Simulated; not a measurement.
# Lu2O6B2, a composed functional: a self-consistent calculation at fixed positions

Program: an electronic-structure code (development build), plane waves with its own PAW datasets. The cell is strained, with displaced atoms. It was generated, and needn't be a real material.

## Input

Lengths are in Å, energies in eV and positions fractional. Keys for the starting density, mixing and convergence are left out.

```yaml
crystal:
  lattice:
    - [2.559099, 4.360561, 0.008373]
    - [-2.569039, 4.3663, 0.040886]
    - [-2.601472, 1.48861, 5.316755]
  atoms:
    - { symbol: Lu, position: [0.009573, 0.993925, 0.99646] }
    - { symbol: Lu, position: [0.520778, 0.995956, 0.48923] }
    - { symbol: O, position: [0.957273, 0.787358, 0.738085] }
    - { symbol: O, position: [0.245059, 0.230528, 0.726781] }
    - { symbol: O, position: [0.526564, 0.496171, 0.752137] }
    - { symbol: O, position: [0.036953, 0.229567, 0.250074] }
    - { symbol: O, position: [0.744185, 0.77526, 0.247286] }
    - { symbol: O, position: [0.467301, 0.498234, 0.238816] }
    - { symbol: B, position: [0.233841, 0.507969, 0.742226] }
    - { symbol: B, position: [0.750416, 0.496038, 0.247432] }
kpoints:
  mp_grid: { grid: [4, 5, 4], shift: [0.0, 0.5, 0.0] }
magnetization:
  spin_polarized: false
scf:
  occupations: { method: fermi_dirac }
  lower_state_search: "off"
hamiltonian:
  pseudopotentials: { kind: paw }
  xc: { exchange: r2scan, correlation: pbe }
basis:
  ecutwfc: 500
```

## Result

- Free energy: -33225.0035 eV per cell, -3322.5003 eV per atom (its zero depends on the PAW datasets)
- Energy extrapolated to zero smearing: -33225.0035 eV per cell
- Valence electrons: 92
- k-points at the start of the run: 42
- Spin: not polarised

Electrons near each atom are the smooth valence density's integral over a sphere (radii in Å: Lu 1.40, O 0.95, B 1.15). The spheres may overlap, only waves up to 11 Å⁻¹ are summed, and the values aren't ionic charges.

| Atom | Electrons |
|---|---|
| Lu 1 | 22.80 |
| Lu 2 | 22.96 |
| O 3 | 5.93 |
| O 4 | 5.89 |
| O 5 | 5.87 |
| O 6 | 5.90 |
| O 7 | 5.93 |
| O 8 | 5.92 |
| B 9 | 4.66 |
| B 10 | 4.84 |

Long-wave Fourier components of the smooth valence density, as the integral over the cell of the density times exp(-iG·r), in electrons:

| h k l | d, Å | Re | Im |
|---|---|---|---|
| 0 0 1 | 5.292 | -0.73 | -1.02 |
| 0 1 1 | 4.282 | -0.55 | 0.15 |
| 1 0 0 | 4.249 | 0.08 | 1.40 |
| 1 1 0 | 4.195 | -0.79 | 1.88 |
| 1 0 -1 | 3.869 | 28.5 | -4.99 |
| 1 1 1 | 3.842 | 29.6 | -0.58 |
| 0 1 0 | 3.837 | 28.5 | 0.94 |
| 0 1 2 | 2.980 | 41.9 | 4.58 |
| 1 0 1 | 2.944 | 40.4 | -0.73 |
| 1 1 -1 | 2.919 | 42.8 | -4.28 |
| 0 0 2 | 2.646 | 5.05 | 0.30 |
| 1 0 -2 | 2.585 | 1.55 | 2.50 |
| 1 1 2 | 2.582 | 1.17 | 0.58 |
| 1 -1 -1 | 2.564 | 21.8 | -5.47 |

This state isn't known to be the ground state.
